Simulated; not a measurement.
# CoSe4AsCu2, revPBE with spin-orbit coupling: a self-consistent calculation at fixed positions

Program: an electronic-structure code (development build), plane waves with its own PAW datasets. The cell is a known structure type with other elements put in, at an estimated volume. It was generated, and needn't be a real material.

## Input

Lengths are in Å, energies in eV and positions fractional. Keys for the starting density, mixing and convergence are left out.

```yaml
crystal:
  lattice:
    - [0.0, 5.545288, 0.0]
    - [5.545288, 0.0, 0.0]
    - [2.772644, 2.772644, -5.53521]
  atoms:
    - { symbol: Co, position: [0.0, 0.0, 0.0], spin: 3, spin_axis: [0.0, 1.0, 0.0] }
    - { symbol: Se, position: [0.3702, 0.3702, 0.7384] }
    - { symbol: Se, position: [0.6298, 0.1086, 0.2616] }
    - { symbol: Se, position: [0.8914, 0.8914, 0.7384] }
    - { symbol: Se, position: [0.1086, 0.6298, 0.2616] }
    - { symbol: As, position: [0.5, 0.5, 0.0] }
    - { symbol: Cu, position: [0.75, 0.25, 0.5], spin: 1, spin_axis: [0.0, 1.0, 0.0] }
    - { symbol: Cu, position: [0.25, 0.75, 0.5], spin: 1, spin_axis: [0.0, 1.0, 0.0] }
kpoints:
  mp_grid: { grid: [4, 4, 3], shift: [0.0, 0.0, 0.5] }
magnetization:
  noncollinear: true
  spin_orbit: true
scf:
  occupations: { method: methfessel_paxton, width: 0.0405 }
hamiltonian:
  pseudopotentials: { kind: paw_fr }
  xc: revpbe
basis:
  ecutwfc: 420
```

## Result

- Free energy: -45143.6926 eV per cell, -5642.9616 eV per atom (its zero depends on the PAW datasets)
- Energy extrapolated to zero smearing: -45143.6927 eV per cell
- Valence electrons: 134
- k-points at the start of the run: 48
- Spin: spinor wavefunctions
- Total spin moment of the cell: about (-1.4, 1.6, 0.0) μB

Electrons near each atom are the smooth valence density's integral over a sphere (radii in Å: Co 1.39, Se 1.40, As 1.40, Cu 1.40). The spheres may overlap, only waves up to 11 Å⁻¹ are summed, and the values aren't ionic charges. The spin moments are the program's own, under a smooth weight round each atom that overlaps its neighbours', so an atom can show some of a neighbour's spin and they needn't add up to the total.

| Atom | Electrons | Spin moment (x, y, z), μB |
|---|---|---|
| Co 1 | 16.55 | -1.10, 1.32, 0.01 |
| Se 2 | 15.14 | -0.02, 0.03, 0.00 |
| Se 3 | 15.14 | -0.03, 0.03, 0.00 |
| Se 4 | 15.14 | -0.02, 0.03, 0.00 |
| Se 5 | 15.14 | -0.03, 0.03, 0.00 |
| As 6 | 13.92 | 0.01, -0.01, 0.00 |
| Cu 7 | 18.73 | -0.03, 0.03, 0.00 |
| Cu 8 | 18.73 | -0.03, 0.03, 0.00 |

Long-wave Fourier components of the smooth valence density, as its integral over the cell times exp(-iG·r), in electrons:

| h k l | d, Å | Re | Im |
|---|---|---|---|
| 0 0 1 | 5.535 | -10.5 | 0.00 |
| 0 1 0 | 4.958 | 4.93 | 0.00 |
| 0 1 1 | 4.958 | 4.93 | 0.00 |
| 1 0 0 | 4.958 | 4.93 | 0.00 |
| 1 0 1 | 4.958 | 4.93 | 0.00 |
| 1 1 1 | 3.921 | -6.49 | 0.00 |
| 1 -1 0 | 3.921 | -6.50 | 0.00 |
| 1 1 0 | 3.200 | 53.2 | 44.9 |
| 1 1 2 | 3.200 | 53.2 | -44.9 |
| 1 -1 1 | 3.200 | 53.2 | 44.9 |
| 1 -1 -1 | 3.200 | 53.2 | -44.9 |
| 0 1 2 | 3.072 | 0.37 | 0.00 |
| 0 1 -1 | 3.072 | 0.37 | 0.00 |
| 1 0 2 | 3.072 | 0.37 | 0.00 |

This state isn't known to be the ground state.
